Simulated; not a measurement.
# RuNaN2, HSE06: a self-consistent calculation at fixed positions

Program: an electronic-structure code (development build), plane waves with its own PAW datasets. The cell is a known structure type with other elements put in, at an estimated volume. It was generated, and needn't be a real material.

## Input

Lengths are in Å, energies in eV and positions fractional. Keys for the starting density, mixing and convergence are left out.

```yaml
crystal:
  lattice:
    - [1.543454, 2.67334, 0.0]
    - [-1.543454, 2.67334, 0.0]
    - [0.0, -1.782223, 5.622409]
  atoms:
    - { symbol: Ru, position: [0.5, 0.5, 0.5], spin: 2.0 }
    - { symbol: Na, position: [0.0, 0.0, 0.0] }
    - { symbol: "N", position: [0.235, 0.235, 0.705] }
    - { symbol: "N", position: [0.765, 0.765, 0.295] }
kpoints:
  mp_grid: { grid: [7, 7, 3], shift: [0, 0, 0] }
magnetization:
  spin_polarized: true
scf:
  occupations: { method: gaussian, width: 0.0247 }
hamiltonian:
  pseudopotentials: { kind: paw }
  xc: hse06
basis:
  ecutwfc: 420
```

## Result

- Free energy: -8132.8244 eV per cell, -2033.2061 eV per atom (its zero depends on the PAW datasets)
- Energy extrapolated to zero smearing: -8132.8244 eV per cell
- Valence electrons: 35
- k-points at the start of the run: 44
- Spin: collinear
- Total spin moment of the cell: about 3.0 μB

Electrons near each atom are the smooth valence density's integral over a sphere (radii in Å: Ru 1.40, Na 1.40, N 1.02). The spheres may overlap, only waves up to 11 Å⁻¹ are summed, and the values aren't ionic charges. The spin moments are the program's own, from other spheres that don't overlap.

| Atom | Electrons | Spin moment, μB |
|---|---|---|
| Ru 1 | 15.22 | 1.66 |
| Na 2 | 8.50 | 0.01 |
| N 3 | 4.81 | 0.41 |
| N 4 | 4.81 | 0.41 |

Long-wave Fourier components of the smooth valence density, as its integral over the cell times exp(-iG·r), in electrons:

| h k l | d, Å | Re | Im |
|---|---|---|---|
| 0 0 1 | 5.622 | -7.95 | 0.00 |
| 0 0 2 | 2.811 | 9.87 | 0.00 |
| 1 0 0 | 2.640 | -1.45 | 0.00 |
| 0 1 0 | 2.640 | -1.45 | 0.00 |
| 1 1 -1 | 2.640 | -1.45 | 0.00 |
| 1 0 -1 | 2.548 | 8.47 | 0.00 |
| 0 1 -1 | 2.548 | 8.47 | 0.00 |
| 1 1 0 | 2.548 | 8.47 | 0.00 |
| 1 0 1 | 2.258 | 17.3 | 0.00 |
| 0 1 1 | 2.258 | 17.3 | 0.00 |
| 1 1 -2 | 2.258 | 17.3 | 0.00 |
| 0 1 -2 | 2.095 | 1.28 | 0.00 |
| 1 0 -2 | 2.095 | 1.28 | 0.00 |
| 1 1 1 | 2.095 | 1.28 | 0.00 |

This state isn't known to be the ground state.
